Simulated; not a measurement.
# Ta2I4O2, PBE: a self-consistent calculation at fixed positions

Program: an electronic-structure code (development build), plane waves with its own PAW datasets. The cell matches entry 2004011 of the Crystallography Open Database, at 1.007 times its volume per atom.

## Input

Lengths are in Å, energies in eV and positions fractional. Keys for the starting density, mixing and convergence are left out.

```yaml
crystal:
  lattice:
    - [0.0, 3.871465, 0.0]
    - [7.669667, -1.935733, 0.0]
    - [1.979801, 0.0, -7.217124]
  atoms:
    - { symbol: Ta, position: [0.00031, 0.00062, 0.7074] }
    - { symbol: Ta, position: [0.99969, 0.99938, 0.2926] }
    - { symbol: I, position: [0.12782, 0.25564, 0.9322] }
    - { symbol: I, position: [0.87218, 0.74436, 0.0678] }
    - { symbol: I, position: [0.15473, 0.30946, 0.4143] }
    - { symbol: I, position: [0.84527, 0.69054, 0.5857] }
    - { symbol: O, position: [0.4977, 0.9954, 0.707] }
    - { symbol: O, position: [0.5023, 0.0046, 0.293] }
kpoints:
  mp_grid: { grid: [5, 3, 3], shift: [0.5, 0.0, 0.0] }
magnetization:
  spin_polarized: false
scf:
  occupations: { method: fermi_dirac }
  lower_state_search: "off"
hamiltonian:
  pseudopotentials: { kind: paw }
  xc: pbe
basis:
  ecutwfc: 420
```

## Result

- Free energy: -51056.4591 eV per cell, -6382.0574 eV per atom (its zero depends on the PAW datasets)
- Energy extrapolated to zero smearing: -51056.4578 eV per cell
- Valence electrons: 106
- k-points at the start of the run: 23
- Spin: not polarised

Electrons near each atom are the smooth valence density's integral over a sphere (radii in Å: Ta 1.40, I 1.40, O 0.95). The spheres may overlap, only waves up to 11 Å⁻¹ are summed, and the values aren't ionic charges.

| Atom | Electrons |
|---|---|
| Ta 1 | 11.44 |
| Ta 2 | 11.44 |
| I 3 | 15.14 |
| I 4 | 15.14 |
| I 5 | 15.17 |
| I 6 | 15.17 |
| O 7 | 5.77 |
| O 8 | 5.77 |

Long-wave Fourier components of the smooth valence density, as the integral over the cell of the density times exp(-iG·r), in electrons:

| h k l | d, Å | Re | Im |
|---|---|---|---|
| 0 1 0 | 7.396 | 21.8 | 0.00 |
| 0 0 1 | 7.217 | -7.37 | 0.00 |
| 0 1 1 | 6.023 | -2.52 | 0.00 |
| 0 1 -1 | 4.594 | 1.55 | 0.00 |
| 1 -1 0 | 3.745 | 36.1 | 0.00 |
| 1 0 0 | 3.745 | 36.1 | 0.00 |
| 0 2 1 | 3.714 | -6.40 | 0.00 |
| 0 2 0 | 3.698 | -15.3 | 0.00 |
| 0 1 2 | 3.645 | 10.6 | 0.00 |
| 0 0 2 | 3.609 | 4.77 | 0.00 |
| 1 -1 -1 | 3.419 | -0.76 | 0.00 |
| 1 0 1 | 3.419 | -0.76 | 0.00 |
| 1 0 -1 | 3.237 | 4.40 | 0.00 |
| 1 -1 1 | 3.237 | 4.40 | 0.00 |

This state isn't known to be the ground state.
